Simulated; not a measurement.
# Ti2O2, r2SCAN: a self-consistent calculation at fixed positions

Program: an electronic-structure code (development build), plane waves with its own PAW datasets. The cell is a known structure type with other elements put in, at an estimated volume. It was generated, and needn't be a real material.

## Input

Lengths are in Å, energies in eV and positions fractional. Keys for the starting density, mixing and convergence are left out.

```yaml
crystal:
  lattice:
    - [2.28230642, 2.28230642, 0.0]
    - [-2.28230642, 2.28230642, 0.0]
    - [0.0, 0.0, 4.56461284]
  atoms:
    - { symbol: Ti, position: [0.0, 0.0, 0.0], spin: 1.0 }
    - { symbol: Ti, position: [0.5, 0.5, 0.5], spin: 1.0 }
    - { symbol: O, position: [0.0, 0.0, 0.5] }
    - { symbol: O, position: [0.5, 0.5, 0.0] }
kpoints:
  mp_grid: { grid: [6, 6, 4], shift: [0.5, 0.5, 0.5] }
magnetization:
  spin_polarized: true
scf:
  occupations: { method: fermi_dirac, width: 0.0855 }
hamiltonian:
  pseudopotentials: { kind: paw }
  xc: r2scan
basis:
  ecutwfc: 500
```

## Result

- Free energy: -6150.0553 eV per cell, -1537.5138 eV per atom (its zero depends on the PAW datasets)
- Energy extrapolated to zero smearing: -6150.0108 eV per cell
- Valence electrons: 36
- k-points at the start of the run: 72 (the crystal's symmetry wasn't imposed)
- Spin: collinear
- Total spin moment of the cell: about 0.0 μB

Electrons near each atom are the smooth valence density's integral over a sphere (radii in Å: Ti 1.40, O 0.95). The spheres may overlap, only waves up to 11 Å⁻¹ are summed, and the values aren't ionic charges. The spin moments are the program's own, from other spheres that don't overlap.

| Atom | Electrons | Spin moment, μB |
|---|---|---|
| Ti 1 | 10.85 | -1.11 |
| Ti 2 | 10.85 | 1.11 |
| O 3 | 5.70 | -0.01 |
| O 4 | 5.70 | 0.01 |

Long-wave Fourier components of the smooth valence density, as its integral over the cell times exp(-iG·r), in electrons:

| h k l | d, Å | Re | Im |
|---|---|---|---|
| 0 1 1 | 2.635 | 5.00 | 0.00 |
| 0 1 -1 | 2.635 | 5.00 | 0.00 |
| 1 0 1 | 2.635 | 5.00 | 0.00 |
| 1 0 -1 | 2.635 | 5.00 | 0.00 |
| 0 0 2 | 2.282 | 18.4 | 0.00 |
| 1 1 0 | 2.282 | 18.6 | 0.00 |
| 1 -1 0 | 2.282 | 18.6 | 0.00 |
| 0 2 0 | 1.614 | 11.2 | 0.00 |
| 1 1 2 | 1.614 | 11.2 | 0.00 |
| 1 1 -2 | 1.614 | 11.2 | 0.00 |
| 1 -1 2 | 1.614 | 11.2 | 0.00 |
| 1 -1 -2 | 1.614 | 11.2 | 0.00 |
| 2 0 0 | 1.614 | 11.2 | 0.00 |
| 0 1 3 | 1.376 | 1.95 | 0.00 |

This state isn't known to be the ground state.
